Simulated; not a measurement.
# Ag6Se4Rb2, PBE: a self-consistent calculation at fixed positions

Program: an electronic-structure code (development build), plane waves with its own PAW datasets. The cell is a crystal's, with a point defect. It was generated, and needn't be a real material.

## Input

Lengths are in Å, energies in eV and positions fractional. Keys for the starting density, mixing and convergence are left out.

```yaml
crystal:
  lattice:
    - [-0.065707, 4.437009, 0.070212]
    - [8.658745, -2.342658, -0.065711]
    - [3.748556, -0.18247, -8.1752]
  atoms:
    - { symbol: Ag, position: [0.043406, 0.111716, 0.594602] }
    - { symbol: Ag, position: [0.955371, 0.890845, 0.39007] }
    - { symbol: Se, position: [0.539297, 0.025517, 0.784585] }
    - { symbol: Ag, position: [0.500807, 0.970336, 0.195701] }
    - { symbol: Ag, position: [0.663983, 0.168976, 0.362107] }
    - { symbol: Ag, position: [0.374058, 0.837544, 0.644678] }
    - { symbol: Se, position: [0.684678, 0.378432, 0.552825] }
    - { symbol: Ag, position: [0.27458, 0.636154, 0.422284] }
    - { symbol: Se, position: [0.266637, 0.416299, 0.284565] }
    - { symbol: Se, position: [0.803808, 0.560175, 0.730053] }
    - { symbol: Rb, position: [0.103703, 0.291954, 0.954031] }
    - { symbol: Rb, position: [0.870837, 0.742081, 0.051697] }
kpoints:
  mp_grid: { grid: [4, 3, 3], shift: [0.0, 0.0, 0.0] }
magnetization:
  spin_polarized: false
scf:
  occupations: { method: fermi_dirac }
  lower_state_search: "off"
hamiltonian:
  pseudopotentials: { kind: paw }
  xc: pbe
total_charge: -2
basis:
  ecutwfc: 420
```

## Result

- Free energy: -73935.7454 eV per cell, -6161.3121 eV per atom (its zero depends on the PAW datasets)
- Energy extrapolated to zero smearing: -73935.6541 eV per cell
- Valence electrons: 198
- k-points at the start of the run: 19
- Spin: not polarised

Electrons near each atom are the smooth valence density's integral over a sphere (radii in Å: Ag 1.40, Se 1.40, Rb 1.40). The spheres may overlap, only waves up to 11 Å⁻¹ are summed, and the values aren't ionic charges.

| Atom | Electrons |
|---|---|
| Ag 1 | 18.10 |
| Ag 2 | 18.06 |
| Se 3 | 15.13 |
| Ag 4 | 18.12 |
| Ag 5 | 18.06 |
| Ag 6 | 18.09 |
| Se 7 | 14.93 |
| Ag 8 | 18.02 |
| Se 9 | 14.98 |
| Se 10 | 14.97 |
| Rb 11 | 7.52 |
| Rb 12 | 7.51 |

Long-wave Fourier components of the smooth valence density, as its integral over the cell times exp(-iG·r), in electrons:

| h k l | d, Å | Re | Im |
|---|---|---|---|
| 0 0 1 | 8.159 | -62.1 | -6.57 |
| 0 1 0 | 7.828 | 25.7 | 1.64 |
| 0 1 1 | 7.411 | -4.64 | -0.90 |
| 0 1 -1 | 4.742 | 2.50 | 2.92 |
| 0 1 2 | 4.466 | -7.32 | -11.4 |
| 0 2 1 | 4.302 | 15.1 | 7.59 |
| 1 -1 0 | 4.281 | -30.2 | 5.66 |
| 1 0 0 | 4.251 | -13.1 | 2.42 |
| 0 0 2 | 4.079 | -17.5 | 3.54 |
| 1 -1 -1 | 4.040 | -14.8 | 4.69 |
| 0 2 0 | 3.914 | 20.6 | 4.45 |
| 1 0 1 | 3.907 | -17.5 | 6.26 |
| 0 2 2 | 3.706 | -26.0 | -7.35 |
| 1 0 -1 | 3.647 | 7.43 | -0.49 |

This state isn't known to be the ground state.
